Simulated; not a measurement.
# Sr2S2Cu2P2, PBE0: a self-consistent calculation at fixed positions

Program: an electronic-structure code (development build), plane waves with its own PAW datasets. The cell is a known structure type with other elements put in, at an estimated volume. It was generated, and needn't be a real material.

## Input

Lengths are in Å, energies in eV and positions fractional. Keys for the starting density, mixing and convergence are left out.

```yaml
crystal:
  lattice:
    - [4.130754, 0.0, 0.0]
    - [0.0, 4.130754, 0.0]
    - [0.0, 0.0, 9.041506]
  atoms:
    - { symbol: Sr, position: [0.25, 0.25, 0.1677] }
    - { symbol: Sr, position: [0.75, 0.75, 0.8323] }
    - { symbol: S, position: [0.25, 0.25, 0.6648] }
    - { symbol: S, position: [0.75, 0.75, 0.3352] }
    - { symbol: Cu, position: [0.25, 0.75, 0.0] }
    - { symbol: Cu, position: [0.75, 0.25, 0.0] }
    - { symbol: P, position: [0.25, 0.75, 0.5] }
    - { symbol: P, position: [0.75, 0.25, 0.5] }
kpoints:
  mp_grid: { grid: [3, 3, 1], shift: [0, 0, 0] }
magnetization:
  spin_polarized: false
scf:
  occupations: { method: fermi_dirac }
hamiltonian:
  pseudopotentials: { kind: paw }
  xc: pbe0
basis:
  ecutwfc: 420
```

## Result

The hybrid ran on the mesh above. Its free energy and density were then corrected to a 4×4×2 mesh, by adding the change that a PBE run showed between the two meshes.

- Free energy: -23653.1271 eV per cell, -2956.6409 eV per atom (its zero depends on the PAW datasets)
- Valence electrons: 80
- k-points at the start of the run: 3
- Spin: not polarised

Electrons near each atom are the smooth valence density's integral over a sphere (radii in Å: Sr 1.40, S 1.32, Cu 1.40, P 1.39). The spheres may overlap, only waves up to 11 Å⁻¹ are summed, and the values aren't ionic charges.

| Atom | Electrons |
|---|---|
| Sr 1 | 8.37 |
| Sr 2 | 8.37 |
| S 3 | 5.28 |
| S 4 | 5.28 |
| Cu 5 | 18.70 |
| Cu 6 | 18.70 |
| P 7 | 4.14 |
| P 8 | 4.14 |

Long-wave Fourier components of the smooth valence density, as its integral over the cell times exp(-iG·r), in electrons:

| h k l | d, Å | Re | Im |
|---|---|---|---|
| 0 0 1 | 9.041 | 31.2 | 0.00 |
| 0 0 2 | 4.521 | 28.9 | 0.00 |
| 0 1 1 | 3.757 | -4.00 | 0.00 |
| 0 1 -1 | 3.757 | 4.00 | 0.00 |
| 1 0 1 | 3.757 | -4.00 | 0.00 |
| 1 0 -1 | 3.757 | 4.00 | 0.00 |
| 0 1 2 | 3.050 | -12.7 | 0.00 |
| 0 1 -2 | 3.050 | 12.7 | 0.00 |
| 1 0 2 | 3.050 | -12.7 | 0.00 |
| 1 0 -2 | 3.050 | 12.7 | 0.00 |
| 0 0 3 | 3.014 | 21.9 | 0.00 |
| 1 1 0 | 2.921 | 18.0 | 0.00 |
| 1 -1 0 | 2.921 | -18.0 | 0.00 |
| 1 1 1 | 2.779 | 23.6 | 0.00 |

This state isn't known to be the ground state.
